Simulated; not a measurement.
# Re2CdSnS4, r2SCAN: a self-consistent calculation at fixed positions

Program: an electronic-structure code (development build), plane waves with its own PAW datasets. The cell is a known structure type with other elements put in, then strained and with its atoms displaced. It was generated, and needn't be a real material.

## Input

Lengths are in Å, energies in eV and positions fractional. Keys for the starting density, mixing and convergence are left out.

```yaml
crystal:
  lattice:
    - [-0.016795, 5.600266, -0.015847]
    - [5.525372, -0.016795, -0.000779]
    - [2.755067, 2.807555, -5.585049]
  atoms:
    - { symbol: Re, position: [0.998852, 0.025689, 0.97121] }
    - { symbol: Re, position: [0.744841, 0.281406, 0.528991] }
    - { symbol: Cd, position: [0.22726, 0.754638, 0.5021] }
    - { symbol: Sn, position: [0.478883, 0.538124, 0.983635] }
    - { symbol: S, position: [0.320406, 0.887634, 0.762363] }
    - { symbol: S, position: [0.113769, 0.13218, 0.204067] }
    - { symbol: S, position: [0.859756, 0.409359, 0.757846] }
    - { symbol: S, position: [0.57067, 0.606024, 0.279006] }
kpoints:
  mp_grid: { grid: [4, 4, 3], shift: [0.0, 0.5, 0.0] }
magnetization:
  spin_polarized: false
scf:
  occupations: { method: fermi_dirac, width: 0.0146 }
  lower_state_search: "off"
hamiltonian:
  pseudopotentials: { kind: paw }
  xc: r2scan
basis:
  ecutwfc: 500
```

## Result

- Free energy: -39687.0799 eV per cell, -4960.8850 eV per atom (its zero depends on the PAW datasets)
- Energy extrapolated to zero smearing: -39687.0789 eV per cell
- Valence electrons: 88
- k-points at the start of the run: 24
- Spin: not polarised

Electrons near each atom are the smooth valence density's integral over a sphere (radii in Å: Re 1.40, Cd 1.40, Sn 1.40, S 1.32). The spheres may overlap, only waves up to 11 Å⁻¹ are summed, and the values aren't ionic charges.

| Atom | Electrons |
|---|---|
| Re 1 | 13.86 |
| Re 2 | 13.48 |
| Cd 3 | 19.07 |
| Sn 4 | 12.46 |
| S 5 | 5.78 |
| S 6 | 5.58 |
| S 7 | 5.84 |
| S 8 | 5.52 |

Long-wave Fourier components of the smooth valence density, as its integral over the cell times exp(-iG·r), in electrons:

| h k l | d, Å | Re | Im |
|---|---|---|---|
| 0 0 1 | 5.577 | -4.95 | 6.18 |
| 1 0 1 | 5.016 | -1.73 | 5.01 |
| 1 0 0 | 4.993 | 3.22 | -7.93 |
| 0 1 1 | 4.952 | 5.28 | -5.29 |
| 0 1 0 | 4.950 | -1.72 | 5.98 |
| 1 -1 0 | 3.945 | -5.57 | -1.15 |
| 1 1 1 | 3.921 | -4.90 | 0.11 |
| 1 -1 1 | 3.226 | 41.7 | -1.63 |
| 1 -1 -1 | 3.215 | 35.8 | 19.1 |
| 1 1 2 | 3.214 | 37.1 | 10.4 |
| 1 1 0 | 3.201 | 41.4 | -13.3 |
| 1 0 2 | 3.106 | 3.29 | -6.55 |
| 1 0 -1 | 3.089 | 1.03 | 1.67 |
| 0 1 2 | 3.085 | -4.94 | 6.65 |

This state isn't known to be the ground state.
